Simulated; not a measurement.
# CuTe, PBE +U: a self-consistent calculation at fixed positions

Program: an electronic-structure code (development build), plane waves with its own PAW datasets. The cell is a known structure type with other elements put in, at an estimated volume. It was generated, and needn't be a real material.

## Input

Lengths are in Å, energies in eV and positions fractional. Keys for the starting density, mixing and convergence are left out.

```yaml
crystal:
  lattice:
    - [0.0, 2.80324535, 2.80324535]
    - [2.80324535, 0.0, 2.80324535]
    - [2.80324535, 2.80324535, 0.0]
  atoms:
    - { symbol: Cu, position: [0.0, 0.0, 0.0], spin: 1.0 }
    - { symbol: Te, position: [0.5, 0.5, 0.5] }
kpoints:
  mp_grid: { grid: [6, 6, 6], shift: [0.0, 0.0, 0.0] }
magnetization:
  spin_polarized: true
scf:
  occupations: { method: fermi_dirac, width: 0.0206 }
hamiltonian:
  pseudopotentials: { kind: paw }
  xc: pbe
  hubbard:
    projectors: all-electron-ortho-atomic
    sites: [{ species: Cu, l: d, u_eff: 4.41 }]
basis:
  ecutwfc: 420
```

## Result

- Free energy: -13604.5840 eV per cell, -6802.2920 eV per atom (its zero depends on the PAW datasets)
- Energy extrapolated to zero smearing: -13604.5827 eV per cell
- Valence electrons: 35
- k-points at the start of the run: 16
- Spin: collinear, with every site's spin moment under 0.01 μB

Electrons near each atom are the smooth valence density's integral over a sphere (radii in Å: Cu 1.40, Te 1.40). The spheres may overlap, only waves up to 11 Å⁻¹ are summed, and the values aren't ionic charges.

| Atom | Electrons |
|---|---|
| Cu 1 | 18.32 |
| Te 2 | 14.03 |

Eigenvalues of the Hubbard occupation matrices (spin up; spin down):

- Cu 1 3d: 0.96 0.96 1.00 1.00 1.00; 0.96 0.96 1.00 1.00 1.00

Long-wave Fourier components of the smooth valence density, as the integral over the cell of the density times exp(-iG·r), in electrons:

| h k l | d, Å | Re | Im |
|---|---|---|---|
| 0 0 1 | 3.237 | 5.10 | 0.00 |
| 0 1 0 | 3.237 | 5.10 | 0.00 |
| 1 0 0 | 3.237 | 5.10 | 0.00 |
| 1 1 1 | 3.237 | 5.10 | 0.00 |
| 0 1 1 | 2.803 | 22.9 | 0.00 |
| 1 0 1 | 2.803 | 22.9 | 0.00 |
| 1 1 0 | 2.803 | 22.9 | 0.00 |
| 0 1 -1 | 1.982 | 17.3 | 0.00 |
| 1 0 -1 | 1.982 | 17.3 | 0.00 |
| 1 1 2 | 1.982 | 17.3 | 0.00 |
| 1 2 1 | 1.982 | 17.3 | 0.00 |
| 1 -1 0 | 1.982 | 17.3 | 0.00 |
| 2 1 1 | 1.982 | 17.3 | 0.00 |
| 1 1 -1 | 1.690 | 5.16 | 0.00 |

This state isn't known to be the ground state.
